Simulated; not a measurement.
# Br6Au2Rb2, PBE: a self-consistent calculation at fixed positions

Program: an electronic-structure code (development build), plane waves with its own PAW datasets. The cell is strained, with displaced atoms. It was generated, and needn't be a real material.

## Input

Lengths are in Å, energies in eV and positions fractional. Keys for the starting density, mixing and convergence are left out.

```yaml
crystal:
  lattice:
    - [0.240082, 7.492599, 0.041619]
    - [3.309278, -3.609719, 5.694304]
    - [5.070007, 3.89213, -5.207431]
  atoms:
    - { symbol: Br, position: [0.291499, 0.203451, 0.623762] }
    - { symbol: Br, position: [0.710074, 0.791357, 0.374285] }
    - { symbol: Au, position: [0.002101, 0.006514, 0.999441] }
    - { symbol: Rb, position: [0.765322, 0.273258, 0.742363] }
    - { symbol: Rb, position: [0.220104, 0.723812, 0.262006] }
    - { symbol: Au, position: [0.500606, 0.498377, 0.490132] }
    - { symbol: Br, position: [0.28086, 0.256335, 0.159981] }
    - { symbol: Br, position: [0.184781, 0.742866, 0.831151] }
    - { symbol: Br, position: [0.726096, 0.750684, 0.836241] }
    - { symbol: Br, position: [0.811544, 0.244729, 0.164684] }
kpoints:
  mp_grid: { grid: [3, 3, 3], shift: [0.5, 0.0, 0.0] }
magnetization:
  spin_polarized: false
scf:
  occupations: { method: fermi_dirac }
  lower_state_search: "off"
hamiltonian:
  pseudopotentials: { kind: paw }
  xc: pbe
basis:
  ecutwfc: 420
```

## Result

- Free energy: -49540.6789 eV per cell, -4954.0679 eV per atom (its zero depends on the PAW datasets)
- Energy extrapolated to zero smearing: -49540.6731 eV per cell
- Valence electrons: 98
- k-points at the start of the run: 14
- Spin: not polarised

Electrons near each atom are the smooth valence density's integral over a sphere (radii in Å: Br 1.40, Au 1.40, Rb 1.40). The spheres may overlap, only waves up to 11 Å⁻¹ are summed, and the values aren't ionic charges.

| Atom | Electrons |
|---|---|
| Br 1 | 6.14 |
| Br 2 | 6.20 |
| Au 3 | 17.90 |
| Rb 4 | 7.43 |
| Rb 5 | 7.43 |
| Au 6 | 17.89 |
| Br 7 | 6.03 |
| Br 8 | 6.11 |
| Br 9 | 6.03 |
| Br 10 | 6.19 |

Long-wave Fourier components of the smooth valence density, as its integral over the cell times exp(-iG·r), in electrons:

| h k l | d, Å | Re | Im |
|---|---|---|---|
| 0 0 1 | 6.928 | 2.82 | -0.87 |
| 0 1 0 | 6.412 | 0.59 | -0.81 |
| 1 0 0 | 6.204 | 1.48 | 0.03 |
| 1 -1 1 | 6.172 | 1.02 | -0.14 |
| 1 0 1 | 5.765 | 29.3 | 0.74 |
| 0 1 -1 | 5.506 | 28.0 | -2.02 |
| 1 -1 0 | 5.398 | 28.7 | -0.21 |
| 0 1 1 | 4.176 | 29.3 | 0.24 |
| 1 -1 2 | 4.088 | 37.3 | 2.07 |
| 1 0 -1 | 3.967 | 36.0 | -0.68 |
| 1 1 0 | 3.884 | 29.3 | 0.55 |
| 1 -2 1 | 3.752 | 28.8 | 2.58 |
| 2 -1 1 | 3.740 | 30.2 | 1.51 |
| 1 0 2 | 3.631 | -9.22 | -1.61 |

This state isn't known to be the ground state.
